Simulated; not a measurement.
# Pt4Se6, PBE: a self-consistent calculation at fixed positions

Program: an electronic-structure code (development build), plane waves with its own PAW datasets. The cell is disordered. It was generated, and needn't be a real material.

## Input

Lengths are in Å, energies in eV and positions fractional. Keys for the starting density, mixing and convergence are left out.

```yaml
crystal:
  lattice:
    - [5.931356, 0.02521, 0.871299]
    - [-0.149914, 5.661623, -0.48144]
    - [0.694881, 0.505035, 6.425325]
  atoms:
    - { symbol: Pt, position: [0.668385, 0.613109, 0.159949] }
    - { symbol: Pt, position: [0.578111, 0.723399, 0.680911] }
    - { symbol: Se, position: [0.947702, 0.10675, 0.185534] }
    - { symbol: Se, position: [0.992655, 0.816475, 0.805743] }
    - { symbol: Se, position: [0.234957, 0.618417, 0.058347] }
    - { symbol: Se, position: [0.229633, 0.232855, 0.807324] }
    - { symbol: Se, position: [0.665062, 0.204592, 0.568042] }
    - { symbol: Se, position: [0.593034, 0.160125, 0.997547] }
    - { symbol: Pt, position: [0.325335, 0.951289, 0.379092] }
    - { symbol: Pt, position: [0.086067, 0.467251, 0.484401] }
kpoints:
  mp_grid: { grid: [3, 3, 3], shift: [0.5, 0.0, 0.0] }
magnetization:
  spin_polarized: false
scf:
  occupations: { method: fermi_dirac }
  lower_state_search: "off"
hamiltonian:
  pseudopotentials: { kind: paw }
  xc: pbe
basis:
  ecutwfc: 420
```

## Result

- Free energy: -82900.7692 eV per cell, -8290.0769 eV per atom (its zero depends on the PAW datasets)
- Energy extrapolated to zero smearing: -82900.6430 eV per cell
- Valence electrons: 168
- k-points at the start of the run: 14
- Spin: not polarised

Electrons near each atom are the smooth valence density's integral over a sphere (radii in Å: Pt 1.40, Se 1.40). The spheres may overlap, only waves up to 11 Å⁻¹ are summed, and the values aren't ionic charges.

| Atom | Electrons |
|---|---|
| Pt 1 | 16.58 |
| Pt 2 | 16.61 |
| Se 3 | 14.76 |
| Se 4 | 14.79 |
| Se 5 | 14.77 |
| Se 6 | 14.84 |
| Se 7 | 14.80 |
| Se 8 | 14.76 |
| Pt 9 | 16.63 |
| Pt 10 | 16.63 |

Long-wave Fourier components of the smooth valence density, as its integral over the cell times exp(-iG·r), in electrons:

| h k l | d, Å | Re | Im |
|---|---|---|---|
| 0 0 1 | 6.276 | 4.85 | 3.24 |
| 1 0 0 | 5.801 | -3.49 | -3.84 |
| 0 1 0 | 5.681 | 4.67 | 1.14 |
| 1 0 1 | 4.917 | 1.29 | -0.69 |
| 0 1 -1 | 4.213 | 0.48 | 2.81 |
| 0 1 1 | 4.210 | 0.09 | 4.64 |
| 1 -1 0 | 4.127 | -6.52 | 5.46 |
| 1 1 0 | 3.993 | -1.17 | 1.66 |
| 1 0 -1 | 3.811 | -0.52 | 4.60 |
| 1 -1 1 | 3.771 | 24.4 | 9.73 |
| 1 1 1 | 3.667 | -4.58 | 2.08 |
| 1 -1 -1 | 3.196 | 11.6 | -14.0 |
| 0 0 2 | 3.138 | 1.73 | -14.3 |
| 1 1 -1 | 3.134 | 31.5 | 30.2 |

This state isn't known to be the ground state.
